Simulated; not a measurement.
# Sc4, HSE06: a self-consistent calculation at fixed positions

Program: an electronic-structure code (development build), plane waves with its own PAW datasets. The cell is strained, with displaced atoms. It was generated, and needn't be a real material.

## Input

Lengths are in Å, energies in eV and positions fractional. Keys for the starting density, mixing and convergence are left out.

```yaml
crystal:
  lattice:
    - [4.860197, 2.879034, 0.02049]
    - [-1.537984, 2.736865, -0.011363]
    - [3.224471, 0.064828, 5.137298]
  atoms:
    - { symbol: Sc, position: [0.032443, 0.622758, 0.25912] }
    - { symbol: Sc, position: [0.448435, 0.288864, 0.332707] }
    - { symbol: Sc, position: [0.401915, 0.969206, 0.84043] }
    - { symbol: Sc, position: [0.824611, 0.389278, 0.832783] }
kpoints:
  mp_grid: { grid: [2, 4, 2], shift: [0, 0, 0] }
magnetization:
  spin_polarized: false
scf:
  occupations: { method: fermi_dirac }
hamiltonian:
  pseudopotentials: { kind: paw }
  xc: hse06
basis:
  ecutwfc: 420
```

## Result

The hybrid ran on the mesh above. Its free energy and density were then corrected to a 4×6×4 mesh, by adding the change that a PBE run showed between the two meshes.

- Free energy: -8542.3207 eV per cell, -2135.5802 eV per atom (its zero depends on the PAW datasets)
- Valence electrons: 44
- k-points at the start of the run: 12
- Spin: not polarised

Electrons near each atom are the smooth valence density's integral over a sphere (radii in Å: Sc 1.40). The spheres may overlap, only waves up to 11 Å⁻¹ are summed, and the values aren't ionic charges.

| Atom | Electrons |
|---|---|
| Sc 1 | 9.58 |
| Sc 2 | 9.53 |
| Sc 3 | 9.68 |
| Sc 4 | 9.54 |

Long-wave Fourier components of the smooth valence density, as its integral over the cell times exp(-iG·r), in electrons:

| h k l | d, Å | Re | Im |
|---|---|---|---|
| 0 0 1 | 5.121 | 4.33 | -1.38 |
| 1 0 1 | 4.961 | -5.02 | -1.33 |
| 1 0 0 | 4.930 | -2.90 | -1.83 |
| 0 1 -1 | 3.007 | 0.43 | -5.27 |
| 0 1 0 | 2.995 | -4.53 | -4.51 |
| 1 0 2 | 2.931 | -2.09 | -5.35 |
| 1 0 -1 | 2.912 | 5.82 | 4.48 |
| 2 0 1 | 2.824 | -11.3 | -7.07 |
| 1 1 0 | 2.770 | -6.47 | 0.81 |
| 1 -1 1 | 2.717 | -9.91 | -6.59 |
| 0 0 2 | 2.561 | -13.1 | 14.8 |
| 2 0 2 | 2.481 | -16.6 | -0.72 |
| 2 0 0 | 2.465 | 7.53 | 10.1 |
| 1 1 -1 | 2.439 | -17.1 | -8.46 |

This state isn't known to be the ground state.
